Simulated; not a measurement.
# Cd2Au2S4Rb2, PBE: a self-consistent calculation at fixed positions

Program: an electronic-structure code (development build), plane waves with its own PAW datasets. The cell is disordered. It was generated, and needn't be a real material.

## Input

Lengths are in Å, energies in eV and positions fractional. Keys for the starting density, mixing and convergence are left out.

```yaml
crystal:
  lattice:
    - [6.707663, -0.747843, -0.924428]
    - [-0.167241, 6.441321, -0.304397]
    - [-0.516829, 0.186424, 6.888917]
  atoms:
    - { symbol: Cd, position: [0.442202, 0.383082, 0.884896] }
    - { symbol: Cd, position: [0.616301, 0.293697, 0.390874] }
    - { symbol: Au, position: [0.3272, 0.569588, 0.488234] }
    - { symbol: Au, position: [0.603809, 0.837357, 0.292033] }
    - { symbol: S, position: [0.22556, 0.661895, 0.088741] }
    - { symbol: S, position: [0.005302, 0.310904, 0.9882] }
    - { symbol: S, position: [0.999148, 0.41028, 0.63472] }
    - { symbol: S, position: [0.354879, 0.882953, 0.810283] }
    - { symbol: Rb, position: [0.82468, 0.816533, 0.800118] }
    - { symbol: Rb, position: [0.120446, 0.03072, 0.377316] }
kpoints:
  mp_grid: { grid: [3, 3, 3], shift: [0.0, 0.0, 0.5] }
magnetization:
  spin_polarized: false
scf:
  occupations: { method: fermi_dirac, width: 0.0259 }
  lower_state_search: "off"
hamiltonian:
  pseudopotentials: { kind: paw }
  xc: pbe
total_charge: -2
basis:
  ecutwfc: 420
```

## Result

- Free energy: -52936.9507 eV per cell, -5293.6951 eV per atom (its zero depends on the PAW datasets)
- Energy extrapolated to zero smearing: -52936.9446 eV per cell
- Valence electrons: 122
- k-points at the start of the run: 14
- Spin: not polarised

Electrons near each atom are the smooth valence density's integral over a sphere (radii in Å: Cd 1.40, Au 1.40, S 1.32, Rb 1.40). The spheres may overlap, only waves up to 11 Å⁻¹ are summed, and the values aren't ionic charges.

| Atom | Electrons |
|---|---|
| Cd 1 | 18.60 |
| Cd 2 | 18.65 |
| Au 3 | 17.75 |
| Au 4 | 17.78 |
| S 5 | 5.14 |
| S 6 | 5.14 |
| S 7 | 5.20 |
| S 8 | 5.16 |
| Rb 9 | 7.50 |
| Rb 10 | 7.52 |

Long-wave Fourier components of the smooth valence density, as its integral over the cell times exp(-iG·r), in electrons:

| h k l | d, Å | Re | Im |
|---|---|---|---|
| 0 0 1 | 6.747 | -17.1 | -9.07 |
| 1 0 0 | 6.596 | -35.6 | -6.76 |
| 0 1 0 | 6.390 | -19.7 | -2.31 |
| 1 0 -1 | 5.327 | -4.78 | -12.8 |
| 1 -1 0 | 4.936 | 8.68 | 13.7 |
| 0 1 -1 | 4.752 | -2.78 | 11.0 |
| 0 1 1 | 4.534 | 7.91 | -14.1 |
| 1 1 0 | 4.307 | 17.0 | 19.1 |
| 1 0 1 | 4.277 | 18.2 | 7.61 |
| 1 -1 -1 | 4.246 | 2.29 | -16.8 |
| 1 1 -1 | 3.953 | -4.21 | 0.71 |
| 1 -1 1 | 3.765 | 17.3 | 4.11 |
| 1 1 1 | 3.375 | -20.0 | -0.53 |
| 0 0 2 | 3.373 | 4.34 | 41.2 |

This state isn't known to be the ground state.
